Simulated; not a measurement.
# Cl6Sc2Cs2, PBE: a self-consistent calculation at fixed positions

Program: an electronic-structure code (development build), plane waves with its own PAW datasets. The cell is strained, with displaced atoms. It was generated, and needn't be a real material.

## Input

Lengths are in Å, energies in eV and positions fractional. Keys for the starting density, mixing and convergence are left out.

```yaml
crystal:
  lattice:
    - [7.102917, -0.140278, -0.157423]
    - [-3.672943, 6.573382, 0.140226]
    - [-0.129472, 0.058419, 6.036525]
  atoms:
    - { symbol: Cl, position: [0.159045, 0.827125, 0.244367] }
    - { symbol: Cl, position: [0.326482, 0.188891, 0.696237] }
    - { symbol: Cl, position: [0.138838, 0.330717, 0.212994] }
    - { symbol: Cl, position: [0.812434, 0.14492, 0.732369] }
    - { symbol: Cl, position: [0.657303, 0.825672, 0.23187] }
    - { symbol: Cl, position: [0.815306, 0.697676, 0.77756] }
    - { symbol: Sc, position: [0.995968, 0.038955, 0.027728] }
    - { symbol: Sc, position: [0.024472, 0.06252, 0.48391] }
    - { symbol: Cs, position: [0.304533, 0.667413, 0.739685] }
    - { symbol: Cs, position: [0.622917, 0.302696, 0.283598] }
kpoints:
  mp_grid: { grid: [3, 3, 3], shift: [0.5, 0.5, 0.0] }
magnetization:
  spin_polarized: false
scf:
  occupations: { method: fermi_dirac }
  lower_state_search: "off"
hamiltonian:
  pseudopotentials: { kind: paw }
  xc: pbe
basis:
  ecutwfc: 420
```

## Result

- Free energy: -22108.0999 eV per cell, -2210.8100 eV per atom (its zero depends on the PAW datasets)
- Energy extrapolated to zero smearing: -22108.0487 eV per cell
- Valence electrons: 82
- k-points at the start of the run: 14
- Spin: not polarised

Electrons near each atom are the smooth valence density's integral over a sphere (radii in Å: Cl 1.28, Sc 1.40, Cs 1.40). The spheres may overlap, only waves up to 11 Å⁻¹ are summed, and the values aren't ionic charges.

| Atom | Electrons |
|---|---|
| Cl 1 | 6.22 |
| Cl 2 | 6.34 |
| Cl 3 | 6.41 |
| Cl 4 | 6.30 |
| Cl 5 | 6.26 |
| Cl 6 | 6.22 |
| Sc 7 | 9.91 |
| Sc 8 | 9.95 |
| Cs 9 | 6.69 |
| Cs 10 | 6.70 |

Long-wave Fourier components of the smooth valence density, as its integral over the cell times exp(-iG·r), in electrons:

| h k l | d, Å | Re | Im |
|---|---|---|---|
| 0 1 0 | 6.499 | 19.1 | -5.45 |
| 1 -1 0 | 6.328 | 18.5 | 5.91 |
| 1 0 0 | 6.130 | 17.3 | -1.60 |
| 0 0 1 | 6.031 | -1.25 | -2.65 |
| 1 -1 -1 | 4.473 | 1.63 | 3.42 |
| 0 1 1 | 4.461 | -2.23 | 2.30 |
| 0 1 -1 | 4.382 | 0.74 | 6.65 |
| 1 0 -1 | 4.363 | 3.11 | 4.08 |
| 1 -1 1 | 4.267 | 0.46 | 1.82 |
| 1 0 1 | 4.239 | 1.49 | 0.45 |
| 1 -2 0 | 3.761 | 12.4 | 7.81 |
| 1 1 0 | 3.637 | 12.4 | -1.91 |
| 2 -1 0 | 3.547 | 12.6 | 6.74 |
| 0 2 0 | 3.249 | -7.17 | -8.17 |

This state isn't known to be the ground state.
